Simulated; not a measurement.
# Tm2S4Na2, PBE: a self-consistent calculation at fixed positions

Program: an electronic-structure code (development build), plane waves with its own PAW datasets. The cell is a slab in vacuum. It was generated, and needn't be a real material.

## Input

Lengths are in Å, energies in eV and positions fractional. Keys for the starting density, mixing and convergence are left out.

```yaml
crystal:
  lattice:
    - [3.864625, 0.0, 0.0]
    - [2.007992, -6.681387, 0.0]
    - [0.0, 0.0, 18.375163]
  atoms:
    - { symbol: Tm, position: [0.100719, 0.016157, 0.024072] }
    - { symbol: Tm, position: [0.491003, 0.110183, 0.203977] }
    - { symbol: S, position: [0.20779, 0.805083, 0.15327] }
    - { symbol: S, position: [0.621796, 0.925613, 0.338765] }
    - { symbol: S, position: [0.394934, 0.29949, 0.07602] }
    - { symbol: S, position: [0.891862, 0.353453, 0.268576] }
    - { symbol: Na, position: [0.787532, 0.560739, 0.12078] }
    - { symbol: Na, position: [0.218056, 0.632929, 0.292429] }
kpoints:
  mp_grid: { grid: [5, 3, 1], shift: [0.5, 0.5, 0.0] }
magnetization:
  spin_polarized: false
scf:
  occupations: { method: fermi_dirac }
  lower_state_search: "off"
hamiltonian:
  pseudopotentials: { kind: paw }
  xc: pbe
basis:
  ecutwfc: 420
```

## Result

- Free energy: -32411.5294 eV per cell, -4051.4412 eV per atom (its zero depends on the PAW datasets)
- Energy extrapolated to zero smearing: -32411.0772 eV per cell
- Valence electrons: 88
- k-points at the start of the run: 8
- Spin: not polarised

Electrons near each atom are the smooth valence density's integral over a sphere (radii in Å: Tm 1.40, S 1.32, Na 1.40). The spheres may overlap, only waves up to 11 Å⁻¹ are summed, and the values aren't ionic charges.

| Atom | Electrons |
|---|---|
| Tm 1 | 20.83 |
| Tm 2 | 20.79 |
| S 3 | 5.34 |
| S 4 | 5.00 |
| S 5 | 5.34 |
| S 6 | 5.22 |
| Na 7 | 8.42 |
| Na 8 | 8.32 |

Long-wave Fourier components of the smooth valence density, as its integral over the cell times exp(-iG·r), in electrons:

| h k l | d, Å | Re | Im |
|---|---|---|---|
| 0 0 1 | 18.375 | 37.6 | -58.3 |
| 0 0 2 | 9.188 | -11.0 | -26.2 |
| 0 1 0 | 6.681 | 25.1 | -8.22 |
| 0 1 1 | 6.279 | 12.7 | -16.9 |
| 0 1 -1 | 6.279 | 23.4 | 1.74 |
| 0 0 3 | 6.125 | 5.77 | 1.42 |
| 0 1 2 | 5.404 | 1.74 | -4.64 |
| 0 1 -2 | 5.404 | 17.8 | 9.08 |
| 0 0 4 | 4.594 | 15.8 | -7.72 |
| 0 1 3 | 4.515 | 13.5 | 6.59 |
| 0 1 -3 | 4.515 | 2.45 | 4.85 |
| 0 1 4 | 3.785 | 28.4 | -3.71 |
| 0 1 -4 | 3.785 | 11.0 | -18.8 |
| 1 1 0 | 3.724 | -1.96 | -0.89 |

This state isn't known to be the ground state.
